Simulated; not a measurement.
# As6Sn8, a composed functional: a self-consistent calculation at fixed positions

Program: an electronic-structure code (development build), plane waves with its own PAW datasets. The cell is a slab in vacuum. It was generated, and needn't be a real material.

## Input

Lengths are in Å, energies in eV and positions fractional. Keys for the starting density, mixing and convergence are left out.

```yaml
crystal:
  lattice:
    - [4.024483, 0.0, 0.0]
    - [-1.937039, -3.423467, 0.0]
    - [0.0, 0.0, 39.079524]
  atoms:
    - { symbol: As, position: [0.043403, 0.895727, 0.26214846] }
    - { symbol: As, position: [0.333795, 0.556611, 0.5654206] }
    - { symbol: Sn, position: [0.052433, 0.926468, 0.39190907] }
    - { symbol: Sn, position: [0.351403, 0.583527, 0.69685902] }
    - { symbol: Sn, position: [0.388426, 0.580905, 0.43515122] }
    - { symbol: Sn, position: [0.691588, 0.22231, 0.73768079] }
    - { symbol: Sn, position: [0.740977, 0.256601, 0.21750521] }
    - { symbol: Sn, position: [0.054338, 0.930196, 0.51961094] }
    - { symbol: Sn, position: [0.400011, 0.584032, 0.30622338] }
    - { symbol: Sn, position: [0.683693, 0.230643, 0.60936155] }
    - { symbol: As, position: [0.711762, 0.268436, 0.3476914] }
    - { symbol: As, position: [0.007575, 0.905987, 0.65076915] }
    - { symbol: As, position: [0.696597, 0.262011, 0.47671031] }
    - { symbol: As, position: [0.00431, 0.918103, 0.78249479] }
kpoints:
  mp_grid: { grid: [5, 5, 1], shift: [0.0, 0.5, 0.0] }
magnetization:
  spin_polarized: false
scf:
  occupations: { method: fermi_dirac }
  lower_state_search: "off"
hamiltonian:
  pseudopotentials: { kind: paw }
  xc: { exchange: { rpbe: 0.2, b88: 0.8 }, correlation: vwn5 }
efield:
  axis: 3
  dipole_correction: true
basis:
  ecutwfc: 420
```

## Result

- Free energy: -78211.3223 eV per cell, -5586.5230 eV per atom (its zero depends on the PAW datasets)
- Energy extrapolated to zero smearing: -78211.2223 eV per cell
- Valence electrons: 202
- k-points at the start of the run: 13
- Spin: not polarised

Electrons near each atom are the smooth valence density's integral over a sphere (radii in Å: As 1.40, Sn 1.40). The spheres may overlap, only waves up to 11 Å⁻¹ are summed, and the values aren't ionic charges.

| Atom | Electrons |
|---|---|
| As 1 | 14.09 |
| As 2 | 14.07 |
| Sn 3 | 12.33 |
| Sn 4 | 12.33 |
| Sn 5 | 12.38 |
| Sn 6 | 12.38 |
| Sn 7 | 12.10 |
| Sn 8 | 12.21 |
| Sn 9 | 12.23 |
| Sn 10 | 12.22 |
| As 11 | 14.13 |
| As 12 | 14.10 |
| As 13 | 14.14 |
| As 14 | 13.76 |

Long-wave Fourier components of the smooth valence density, as its integral over the cell times exp(-iG·r), in electrons:

| h k l | d, Å | Re | Im |
|---|---|---|---|
| 0 0 1 | 39.080 | -99.9 | 0.06 |
| 0 0 2 | 19.540 | -32.8 | 0.92 |
| 0 0 3 | 13.027 | 18.6 | -0.44 |
| 0 0 4 | 9.770 | 25.2 | -0.96 |
| 0 0 5 | 7.816 | 2.21 | -0.84 |
| 0 0 6 | 6.513 | -13.8 | 3.79 |
| 0 0 7 | 5.583 | -12.7 | -2.94 |
| 0 0 8 | 4.885 | 6.16 | 1.86 |
| 0 0 9 | 4.342 | 13.3 | -3.96 |
| 0 0 10 | 3.908 | -1.50 | 3.16 |
| 0 0 11 | 3.553 | -3.94 | 0.46 |
| 1 0 0 | 3.503 | 10.8 | 9.25 |
| 1 0 1 | 3.489 | 8.69 | 7.12 |
| 1 0 -1 | 3.489 | -1.38 | -2.11 |

This state isn't known to be the ground state.
